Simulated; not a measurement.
# O2, PBE: a self-consistent calculation at fixed positions

Program: an electronic-structure code (development build), plane waves with its own PAW datasets. The cell matches entry 2106431 of the Crystallography Open Database, at 0.989 times its volume per atom.

## Input

Lengths are in Å, energies in eV and positions fractional. Keys for the starting density, mixing and convergence are left out.

```yaml
crystal:
  lattice:
    - [1.41825088, 0.81882603, 3.39608984]
    - [-1.41825088, 0.81882603, 3.39608984]
    - [0.0, -1.63765205, 3.39608984]
  atoms:
    - { symbol: O, position: [0.0577, 0.0577, 0.0577] }
    - { symbol: O, position: [0.9423, 0.9423, 0.9423] }
kpoints:
  mp_grid: { grid: [7, 7, 7], shift: [0.0, 0.0, 0.0] }
magnetization:
  spin_polarized: false
scf:
  occupations: { method: fermi_dirac }
  lower_state_search: "off"
hamiltonian:
  pseudopotentials: { kind: paw }
  xc: pbe
basis:
  ecutwfc: 420
```

## Result

- Free energy: -1129.4439 eV per cell, -564.7219 eV per atom (its zero depends on the PAW datasets)
- Energy extrapolated to zero smearing: -1129.4125 eV per cell
- Valence electrons: 12
- k-points at the start of the run: 44
- Spin: not polarised

Electrons near each atom are the smooth valence density's integral over a sphere (radii in Å: O 0.95). The spheres may overlap, only waves up to 11 Å⁻¹ are summed, and the values aren't ionic charges.

| Atom | Electrons |
|---|---|
| O 1 | 6.00 |
| O 2 | 6.00 |

Long-wave Fourier components of the smooth valence density, as its integral over the cell times exp(-iG·r), in electrons:

| h k l | d, Å | Re | Im |
|---|---|---|---|
| 1 1 1 | 3.396 | 4.02 | 0.00 |
| 0 0 1 | 2.388 | 6.54 | 0.00 |
| 0 1 0 | 2.388 | 6.54 | 0.00 |
| 1 0 0 | 2.388 | 6.54 | 0.00 |
| 0 1 1 | 2.213 | 4.82 | 0.00 |
| 1 0 1 | 2.213 | 4.82 | 0.00 |
| 1 1 0 | 2.213 | 4.82 | 0.00 |
| 1 1 2 | 1.768 | 0.48 | 0.00 |
| 1 2 1 | 1.768 | 0.48 | 0.00 |
| 2 1 1 | 1.768 | 0.48 | 0.00 |
| 2 2 2 | 1.698 | -2.88 | 0.00 |
| 2 1 2 | 1.568 | -1.07 | 0.00 |
| 1 2 2 | 1.568 | -1.07 | 0.00 |
| 2 2 1 | 1.568 | -1.07 | 0.00 |

This state isn't known to be the ground state.
